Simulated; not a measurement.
# Mo3S8Ga, a composed functional: a self-consistent calculation at fixed positions

Program: an electronic-structure code (development build), plane waves with its own PAW datasets. The cell is a crystal's, with a point defect. It was generated, and needn't be a real material.

## Input

Lengths are in Å, energies in eV and positions fractional. Keys for the starting density, mixing and convergence are left out.

```yaml
crystal:
  lattice:
    - [0.023973, 4.959159, 4.857333]
    - [4.85307, 0.083436, 4.79787]
    - [4.927977, 4.974604, 0.008529]
  atoms:
    - { symbol: Mo, position: [0.824174, 0.398994, 0.382335] }
    - { symbol: Mo, position: [0.396016, 0.382097, 0.817829] }
    - { symbol: Mo, position: [0.400042, 0.788067, 0.404443] }
    - { symbol: S, position: [0.642687, 0.639453, 0.629556] }
    - { symbol: S, position: [0.082187, 0.637323, 0.648059] }
    - { symbol: S, position: [0.644141, 0.642572, 0.082271] }
    - { symbol: S, position: [0.629909, 0.103911, 0.622631] }
    - { symbol: S, position: [0.135632, 0.125736, 0.132705] }
    - { symbol: S, position: [0.595423, 0.122462, 0.145221] }
    - { symbol: S, position: [0.140174, 0.13286, 0.582659] }
    - { symbol: S, position: [0.12788, 0.577183, 0.139161] }
    - { symbol: Ga, position: [0.997279, 0.992738, 0.010572] }
kpoints:
  mp_grid: { grid: [3, 3, 3], shift: [0.0, 0.5, 0.0] }
magnetization:
  spin_polarized: false
scf:
  occupations: { method: fermi_dirac }
  lower_state_search: "off"
hamiltonian:
  pseudopotentials: { kind: paw }
  xc:
    exchange: { pbe: { weight: 1.0, kappa: 0.568, mu: 0.2626 } }
    correlation: { pbe: { weight: 1.0, beta: 0.0422 } }
basis:
  ecutwfc: 420
```

## Result

- Free energy: -26050.2095 eV per cell, -2170.8508 eV per atom (its zero depends on the PAW datasets)
- Energy extrapolated to zero smearing: -26050.1076 eV per cell
- Valence electrons: 103
- k-points at the start of the run: 14
- Spin: not polarised

Electrons near each atom are the smooth valence density's integral over a sphere (radii in Å: Mo 1.40, S 1.32, Ga 1.40). The spheres may overlap, only waves up to 11 Å⁻¹ are summed, and the values aren't ionic charges.

| Atom | Electrons |
|---|---|
| Mo 1 | 12.77 |
| Mo 2 | 12.68 |
| Mo 3 | 12.74 |
| S 4 | 5.42 |
| S 5 | 5.30 |
| S 6 | 5.30 |
| S 7 | 5.35 |
| S 8 | 5.47 |
| S 9 | 5.34 |
| S 10 | 5.29 |
| S 11 | 5.44 |
| Ga 12 | 12.28 |

Long-wave Fourier components of the smooth valence density, as its integral over the cell times exp(-iG·r), in electrons:

| h k l | d, Å | Re | Im |
|---|---|---|---|
| 1 1 1 | 5.673 | -17.2 | 20.1 |
| 0 0 1 | 5.660 | -2.32 | -4.89 |
| 1 0 0 | 5.638 | -1.47 | -2.70 |
| 0 1 0 | 5.546 | -3.28 | -2.81 |
| 1 0 1 | 4.924 | 16.3 | -11.3 |
| 0 1 1 | 4.878 | 15.0 | -10.0 |
| 1 1 0 | 4.823 | 12.6 | -9.30 |
| 1 1 2 | 3.501 | 20.1 | -5.04 |
| 2 1 1 | 3.470 | 19.5 | -2.31 |
| 1 0 -1 | 3.448 | 3.38 | 1.90 |
| 1 -1 0 | 3.431 | 4.41 | 0.13 |
| 0 1 -1 | 3.421 | 4.43 | -1.06 |
| 1 2 1 | 3.411 | 20.9 | -5.33 |
| 2 1 2 | 2.986 | 8.07 | 8.92 |

This state isn't known to be the ground state.
